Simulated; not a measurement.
# Tm2Pb6, r2SCAN: a self-consistent calculation at fixed positions

Program: an electronic-structure code (development build), plane waves with its own PAW datasets. The cell is a known structure type with other elements put in, at an estimated volume. It was generated, and needn't be a real material.

## Input

Lengths are in Å, energies in eV and positions fractional. Keys for the starting density, mixing and convergence are left out.

```yaml
crystal:
  lattice:
    - [3.935625, 6.816699, 0.0]
    - [-3.935625, 6.816699, 0.0]
    - [0.0, 0.0, 4.401438]
  atoms:
    - { symbol: Tm, position: [0.6667, 0.6666, 0.25] }
    - { symbol: Tm, position: [0.3334, 0.3333, 0.75] }
    - { symbol: Pb, position: [0.2996, 0.0863, 0.25] }
    - { symbol: Pb, position: [0.9137, 0.3859, 0.75] }
    - { symbol: Pb, position: [0.6141, 0.2996, 0.25] }
    - { symbol: Pb, position: [0.7004, 0.9137, 0.75] }
    - { symbol: Pb, position: [0.0863, 0.6141, 0.25] }
    - { symbol: Pb, position: [0.3859, 0.7004, 0.75] }
kpoints:
  mp_grid: { grid: [3, 3, 4], shift: [0.0, 0.0, 0.0] }
magnetization:
  spin_polarized: false
scf:
  occupations: { method: gaussian, width: 0.057 }
  lower_state_search: standard
hamiltonian:
  pseudopotentials: { kind: paw }
  xc: r2scan
basis:
  ecutwfc: 500
```

## Result

- Free energy: -97368.8454 eV per cell, -12171.1057 eV per atom (its zero depends on the PAW datasets)
- Energy extrapolated to zero smearing: -97368.8224 eV per cell
- Valence electrons: 130
- k-points at the start of the run: 15
- Spin: not polarised

Electrons near each atom are the smooth valence density's integral over a sphere (radii in Å: Tm 1.40, Pb 1.40). The spheres may overlap, only waves up to 11 Å⁻¹ are summed, and the values aren't ionic charges.

| Atom | Electrons |
|---|---|
| Tm 1 | 21.05 |
| Tm 2 | 21.05 |
| Pb 3 | 12.09 |
| Pb 4 | 12.09 |
| Pb 5 | 12.09 |
| Pb 6 | 12.09 |
| Pb 7 | 12.09 |
| Pb 8 | 12.09 |

Long-wave Fourier components of the smooth valence density, as its integral over the cell times exp(-iG·r), in electrons:

| h k l | d, Å | Re | Im |
|---|---|---|---|
| 0 1 0 | 6.817 | -25.9 | -0.01 |
| 1 0 0 | 6.817 | -25.9 | 0.01 |
| 1 1 0 | 6.817 | -25.9 | 0.00 |
| 1 -1 0 | 3.936 | 14.2 | -0.02 |
| 1 2 0 | 3.936 | 14.2 | 0.01 |
| 2 1 0 | 3.936 | 14.2 | -0.01 |
| 0 1 1 | 3.698 | 15.7 | 0.01 |
| 0 1 -1 | 3.698 | -15.7 | -0.01 |
| 1 0 1 | 3.698 | 15.7 | -0.01 |
| 1 0 -1 | 3.698 | -15.7 | 0.01 |
| 1 1 1 | 3.698 | -15.7 | 0.00 |
| 1 1 -1 | 3.698 | 15.7 | 0.00 |
| 0 2 0 | 3.408 | -20.5 | -0.01 |
| 2 0 0 | 3.408 | -20.5 | 0.01 |

This state isn't known to be the ground state.
